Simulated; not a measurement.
# MgCNi3Zn3Nb, PBE: a self-consistent calculation at fixed positions

Program: an electronic-structure code (development build), plane waves with its own PAW datasets. The cell is a stack of two films. It was generated, and needn't be a real material.

## Input

Lengths are in Å, energies in eV and positions fractional. Keys for the starting density, mixing and convergence are left out.

```yaml
crystal:
  lattice:
    - [3.902321, 0.015899, -0.054615]
    - [0.015899, 3.907754, -0.021051]
    - [-0.116851, -0.04504, 8.423765]
  atoms:
    - { symbol: Mg, position: [0.891894, 0.117082, 0.10514] }
    - { symbol: C, position: [0.436256, 0.584439, 0.33137] }
    - { symbol: Ni, position: [0.895241, 0.61632, 0.336933] }
    - { symbol: Ni, position: [0.418476, 0.107462, 0.345491] }
    - { symbol: Ni, position: [0.407736, 0.608129, 0.112779] }
    - { symbol: Zn, position: [0.153041, 0.351945, 0.871782] }
    - { symbol: Zn, position: [0.623795, 0.847888, 0.864068] }
    - { symbol: Zn, position: [0.649132, 0.352199, 0.629975] }
    - { symbol: Nb, position: [0.116903, 0.866023, 0.614195] }
kpoints:
  mp_grid: { grid: [5, 5, 2], shift: [0.5, 0.5, 0.5] }
magnetization:
  spin_polarized: false
scf:
  occupations: { method: fermi_dirac, width: 0.028 }
  lower_state_search: "off"
hamiltonian:
  pseudopotentials: { kind: paw }
  xc: pbe
basis:
  ecutwfc: 420
```

## Result

- Free energy: -34201.5483 eV per cell, -3800.1720 eV per atom (its zero depends on the PAW datasets)
- Energy extrapolated to zero smearing: -34201.5373 eV per cell
- Valence electrons: 117
- k-points at the start of the run: 25
- Spin: not polarised

Electrons near each atom are the smooth valence density's integral over a sphere (radii in Å: Mg 1.40, C 1.06, Ni 1.38, Zn 1.40, Nb 1.40). The spheres may overlap, only waves up to 11 Å⁻¹ are summed, and the values aren't ionic charges.

| Atom | Electrons |
|---|---|
| Mg 1 | 9.18 |
| C 2 | 4.00 |
| Ni 3 | 18.03 |
| Ni 4 | 17.92 |
| Ni 5 | 17.95 |
| Zn 6 | 11.41 |
| Zn 7 | 11.42 |
| Zn 8 | 11.42 |
| Nb 9 | 11.14 |

Long-wave Fourier components of the smooth valence density, as its integral over the cell times exp(-iG·r), in electrons:

| h k l | d, Å | Re | Im |
|---|---|---|---|
| 0 0 1 | 8.421 | -1.36 | -16.5 |
| 0 0 2 | 4.210 | -11.0 | 8.25 |
| 0 1 0 | 3.908 | -8.03 | 5.16 |
| 1 0 0 | 3.901 | -11.0 | -1.74 |
| 1 0 -1 | 3.578 | -0.87 | -10.4 |
| 0 1 -1 | 3.559 | -10.3 | -2.59 |
| 0 1 1 | 3.530 | 1.55 | 8.15 |
| 1 0 1 | 3.503 | -6.34 | 1.38 |
| 1 0 -2 | 2.902 | 1.62 | -4.16 |
| 0 1 -2 | 2.879 | 1.10 | -6.17 |
| 0 1 2 | 2.849 | 2.58 | 3.95 |
| 1 0 2 | 2.823 | 1.58 | -0.74 |
| 0 0 3 | 2.807 | 15.3 | -1.15 |
| 1 1 0 | 2.772 | -5.94 | 0.50 |

This state isn't known to be the ground state.
